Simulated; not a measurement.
# TiCs2Cl6, PBE: a self-consistent calculation at fixed positions

Program: an electronic-structure code (development build), plane waves with its own PAW datasets. The cell is strained, with displaced atoms. It was generated, and needn't be a real material.

## Input

Lengths are in Å, energies in eV and positions fractional. Keys for the starting density, mixing and convergence are left out.

```yaml
crystal:
  lattice:
    - [0.08212, 5.159868, 5.148247]
    - [5.222426, 0.030498, 5.19987]
    - [5.186706, 5.17577, 0.066218]
  atoms:
    - { symbol: Ti, position: [0.987393, 0.00815, 0.004108] }
    - { symbol: Cs, position: [0.26691, 0.258312, 0.243988] }
    - { symbol: Cs, position: [0.787035, 0.743028, 0.715624] }
    - { symbol: Cl, position: [0.804115, 0.230407, 0.215863] }
    - { symbol: Cl, position: [0.273481, 0.755984, 0.209021] }
    - { symbol: Cl, position: [0.236631, 0.766819, 0.763075] }
    - { symbol: Cl, position: [0.759, 0.227246, 0.760168] }
    - { symbol: Cl, position: [0.209855, 0.235392, 0.781284] }
    - { symbol: Cl, position: [0.801334, 0.76553, 0.204482] }
kpoints:
  mp_grid: { grid: [3, 3, 3], shift: [0.5, 0.0, 0.0] }
magnetization:
  spin_polarized: false
scf:
  occupations: { method: fermi_dirac }
  lower_state_search: "off"
hamiltonian:
  pseudopotentials: { kind: paw }
  xc: pbe
basis:
  ecutwfc: 420
```

## Result

- Free energy: -20334.4433 eV per cell, -2259.3826 eV per atom (its zero depends on the PAW datasets)
- Energy extrapolated to zero smearing: -20334.4432 eV per cell
- Valence electrons: 72
- k-points at the start of the run: 14
- Spin: not polarised

Electrons near each atom are the smooth valence density's integral over a sphere (radii in Å: Ti 1.40, Cs 1.40, Cl 1.28). The spheres may overlap, only waves up to 11 Å⁻¹ are summed, and the values aren't ionic charges.

| Atom | Electrons |
|---|---|
| Ti 1 | 11.04 |
| Cs 2 | 6.69 |
| Cs 3 | 6.69 |
| Cl 4 | 6.25 |
| Cl 5 | 6.19 |
| Cl 6 | 6.21 |
| Cl 7 | 6.20 |
| Cl 8 | 6.25 |
| Cl 9 | 6.26 |

Long-wave Fourier components of the smooth valence density, as the integral over the cell of the density times exp(-iG·r), in electrons:

| h k l | d, Å | Re | Im |
|---|---|---|---|
| 1 1 1 | 6.018 | 13.7 | -0.03 |
| 0 1 0 | 5.971 | 13.0 | -0.37 |
| 0 0 1 | 5.916 | 15.4 | 0.12 |
| 1 0 0 | 5.892 | 16.1 | 0.10 |
| 0 1 1 | 5.162 | 9.28 | -0.86 |
| 1 0 1 | 5.152 | 8.90 | 0.51 |
| 1 1 0 | 5.140 | 9.82 | 0.83 |
| 1 2 1 | 3.685 | 7.90 | 0.41 |
| 1 1 2 | 3.663 | 7.79 | -0.46 |
| 2 1 1 | 3.644 | 7.92 | -1.96 |
| 0 1 -1 | 3.634 | 8.25 | -1.02 |
| 1 -1 0 | 3.631 | 7.77 | 1.95 |
| 1 0 -1 | 3.602 | 8.65 | -1.03 |
| 1 2 2 | 3.139 | 4.29 | -0.61 |

This state isn't known to be the ground state.
